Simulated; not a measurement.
# K2TeCl6, r2SCAN: a self-consistent calculation at fixed positions

Program: an electronic-structure code (development build), plane waves with its own PAW datasets. The cell is a known structure type with other elements put in, at an estimated volume. It was generated, and needn't be a real material.

## Input

Lengths are in Å, energies in eV and positions fractional. Keys for the starting density, mixing and convergence are left out.

```yaml
crystal:
  lattice:
    - [0.0, 5.036876, 5.036876]
    - [5.036876, 0.0, 5.036876]
    - [5.036876, 5.036876, 0.0]
  atoms:
    - { symbol: K, position: [0.25, 0.25, 0.25] }
    - { symbol: K, position: [0.75, 0.75, 0.75] }
    - { symbol: Te, position: [0.0, 0.0, 0.0] }
    - { symbol: Cl, position: [0.76, 0.24, 0.24] }
    - { symbol: Cl, position: [0.24, 0.76, 0.24] }
    - { symbol: Cl, position: [0.24, 0.76, 0.76] }
    - { symbol: Cl, position: [0.76, 0.24, 0.76] }
    - { symbol: Cl, position: [0.24, 0.24, 0.76] }
    - { symbol: Cl, position: [0.76, 0.76, 0.24] }
kpoints:
  mp_grid: { grid: [3, 3, 3], shift: [0.0, 0.0, 0.0] }
magnetization:
  spin_polarized: false
scf:
  occupations: { method: fermi_dirac }
  lower_state_search: "off"
hamiltonian:
  pseudopotentials: { kind: paw }
  xc: r2scan
basis:
  ecutwfc: 500
```

## Result

- Free energy: -16593.2414 eV per cell, -1843.6935 eV per atom (its zero depends on the PAW datasets)
- Energy extrapolated to zero smearing: -16593.2414 eV per cell
- Valence electrons: 76
- k-points at the start of the run: 4
- Spin: not polarised

Electrons near each atom are the smooth valence density's integral over a sphere (radii in Å: K 1.40, Te 1.40, Cl 1.28). The spheres may overlap, only waves up to 11 Å⁻¹ are summed, and the values aren't ionic charges.

| Atom | Electrons |
|---|---|
| K 1 | 7.78 |
| K 2 | 7.78 |
| Te 3 | 14.15 |
| Cl 4 | 6.27 |
| Cl 5 | 6.27 |
| Cl 6 | 6.27 |
| Cl 7 | 6.27 |
| Cl 8 | 6.27 |
| Cl 9 | 6.27 |

Long-wave Fourier components of the smooth valence density, as its integral over the cell times exp(-iG·r), in electrons:

| h k l | d, Å | Re | Im |
|---|---|---|---|
| 0 0 1 | 5.816 | 15.5 | 0.00 |
| 0 1 0 | 5.816 | 15.5 | 0.00 |
| 1 0 0 | 5.816 | 15.5 | 0.00 |
| 1 1 1 | 5.816 | 15.5 | 0.00 |
| 0 1 1 | 5.037 | 9.89 | 0.00 |
| 1 0 1 | 5.037 | 9.89 | 0.00 |
| 1 1 0 | 5.037 | 9.89 | 0.00 |
| 1 2 1 | 3.562 | 13.4 | 0.00 |
| 2 1 1 | 3.562 | 13.4 | 0.00 |
| 0 1 -1 | 3.562 | 13.4 | 0.00 |
| 1 0 -1 | 3.562 | 13.4 | 0.00 |
| 1 1 2 | 3.562 | 13.4 | 0.00 |
| 1 -1 0 | 3.562 | 13.4 | 0.00 |
| 1 2 2 | 3.037 | 8.85 | 0.00 |

This state isn't known to be the ground state.
